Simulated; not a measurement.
# Hg2Ag2Se2, PBE: a self-consistent calculation at fixed positions

Program: an electronic-structure code (development build), plane waves with its own PAW datasets. The cell is a known structure type with other elements put in, then strained and with its atoms displaced. It was generated, and needn't be a real material.

## Input

Lengths are in Å, energies in eV and positions fractional. Keys for the starting density, mixing and convergence are left out.

```yaml
crystal:
  lattice:
    - [4.422117, 0.096789, 0.11103]
    - [0.095964, 4.289994, -0.028167]
    - [0.17067, -0.04367, 6.656143]
  atoms:
    - { symbol: Hg, position: [0.246294, 0.743962, 0.09635] }
    - { symbol: Hg, position: [0.739119, 0.230506, 0.893697] }
    - { symbol: Ag, position: [0.254775, 0.226539, 0.440442] }
    - { symbol: Ag, position: [0.747349, 0.764918, 0.556986] }
    - { symbol: Se, position: [0.24153, 0.238524, 0.864592] }
    - { symbol: Se, position: [0.753345, 0.746468, 0.120795] }
kpoints:
  mp_grid: { grid: [4, 4, 3], shift: [0.5, 0.0, 0.5] }
magnetization:
  spin_polarized: false
scf:
  occupations: { method: fermi_dirac }
  lower_state_search: "off"
hamiltonian:
  pseudopotentials: { kind: paw }
  xc: pbe
basis:
  ecutwfc: 420
```

## Result

- Free energy: -53738.6367 eV per cell, -8956.4395 eV per atom (its zero depends on the PAW datasets)
- Energy extrapolated to zero smearing: -53738.5854 eV per cell
- Valence electrons: 110
- k-points at the start of the run: 24
- Spin: not polarised

Electrons near each atom are the smooth valence density's integral over a sphere (radii in Å: Hg 1.40, Ag 1.40, Se 1.40). The spheres may overlap, only waves up to 11 Å⁻¹ are summed, and the values aren't ionic charges.

| Atom | Electrons |
|---|---|
| Hg 1 | 19.18 |
| Hg 2 | 19.18 |
| Ag 3 | 17.87 |
| Ag 4 | 17.87 |
| Se 5 | 15.78 |
| Se 6 | 15.80 |

Long-wave Fourier components of the smooth valence density, as its integral over the cell times exp(-iG·r), in electrons:

| h k l | d, Å | Re | Im |
|---|---|---|---|
| 0 0 1 | 6.649 | 16.7 | 1.57 |
| 1 0 0 | 4.415 | -0.45 | -0.01 |
| 0 1 0 | 4.287 | 5.67 | 0.24 |
| 1 0 1 | 3.768 | -9.13 | -0.25 |
| 0 1 -1 | 3.627 | -26.1 | -0.67 |
| 1 0 -1 | 3.594 | 10.3 | 0.58 |
| 0 1 1 | 3.579 | 22.1 | 3.16 |
| 0 0 2 | 3.325 | 27.1 | 0.73 |
| 1 1 0 | 3.146 | -22.7 | 1.31 |
| 1 -1 0 | 3.009 | 21.9 | -0.66 |
| 1 1 1 | 2.873 | 26.3 | 1.99 |
| 1 1 -1 | 2.816 | 27.6 | 1.89 |
| 1 -1 1 | 2.789 | -28.1 | 0.86 |
| 1 0 2 | 2.724 | 13.6 | -0.05 |

This state isn't known to be the ground state.
